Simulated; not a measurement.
# Br3Al7Ag2, r2SCAN: a self-consistent calculation at fixed positions

Program: an electronic-structure code (development build), plane waves with its own PAW datasets. The cell is a known structure type with other elements put in, then strained and with its atoms displaced. It was generated, and needn't be a real material.

## Input

Lengths are in Å, energies in eV and positions fractional. Keys for the starting density, mixing and convergence are left out.

```yaml
crystal:
  lattice:
    - [2.902784, 5.07614, -0.000939]
    - [-2.900108, 5.074595, 0.002376]
    - [-0.006165, -3.382259, 9.37227]
  atoms:
    - { symbol: Br, position: [0.133167, 0.115513, 0.403875] }
    - { symbol: Br, position: [0.866053, 0.792544, 0.552774] }
    - { symbol: Al, position: [0.579438, 0.58746, 0.266534] }
    - { symbol: Al, position: [0.147155, 0.607319, 0.261327] }
    - { symbol: Al, position: [0.55623, 0.071447, 0.257399] }
    - { symbol: Al, position: [0.921535, 0.469456, 0.786394] }
    - { symbol: Al, position: [0.375328, 0.487517, 0.76341] }
    - { symbol: Al, position: [0.38462, 0.969764, 0.739239] }
    - { symbol: Al, position: [0.499287, 0.54805, 0.513736] }
    - { symbol: Br, position: [0.019941, 0.992425, 0.013539] }
    - { symbol: Ag, position: [0.314992, 0.32297, 0.017394] }
    - { symbol: Ag, position: [0.629541, 0.705548, 0.996544] }
kpoints:
  mp_grid: { grid: [4, 4, 2], shift: [0.0, 0.0, 0.5] }
magnetization:
  spin_polarized: false
scf:
  occupations: { method: fermi_dirac }
  lower_state_search: "off"
hamiltonian:
  pseudopotentials: { kind: paw }
  xc: r2scan
basis:
  ecutwfc: 500
```

## Result

- Free energy: -27366.0217 eV per cell, -2280.5018 eV per atom (its zero depends on the PAW datasets)
- Energy extrapolated to zero smearing: -27365.9530 eV per cell
- Valence electrons: 80
- k-points at the start of the run: 16
- Spin: not polarised

Electrons near each atom are the smooth valence density's integral over a sphere (radii in Å: Br 1.40, Al 1.40, Ag 1.40). The spheres may overlap, only waves up to 11 Å⁻¹ are summed, and the values aren't ionic charges.

| Atom | Electrons |
|---|---|
| Br 1 | 6.05 |
| Br 2 | 6.04 |
| Al 3 | 1.90 |
| Al 4 | 1.96 |
| Al 5 | 1.80 |
| Al 6 | 1.85 |
| Al 7 | 1.80 |
| Al 8 | 1.81 |
| Al 9 | 1.84 |
| Br 10 | 6.02 |
| Ag 11 | 18.06 |
| Ag 12 | 18.02 |

Long-wave Fourier components of the smooth valence density, as its integral over the cell times exp(-iG·r), in electrons:

| h k l | d, Å | Re | Im |
|---|---|---|---|
| 0 0 1 | 9.373 | 28.8 | -3.49 |
| 1 1 -1 | 4.994 | -12.5 | -0.36 |
| 1 0 0 | 4.959 | -10.1 | -5.15 |
| 0 1 0 | 4.959 | -5.70 | 4.25 |
| 1 1 0 | 4.774 | -15.9 | -2.89 |
| 1 0 -1 | 4.745 | -12.3 | -3.92 |
| 0 1 -1 | 4.740 | -5.53 | 0.70 |
| 0 0 2 | 4.686 | 34.7 | -0.97 |
| 1 1 -2 | 4.114 | -22.0 | -3.57 |
| 0 1 1 | 4.096 | -13.3 | -2.38 |
| 1 0 1 | 4.094 | -19.3 | -3.64 |
| 1 1 1 | 3.768 | -12.0 | -2.16 |
| 1 0 -2 | 3.754 | -8.59 | -2.02 |
| 0 1 -2 | 3.750 | -5.08 | 1.28 |

This state isn't known to be the ground state.
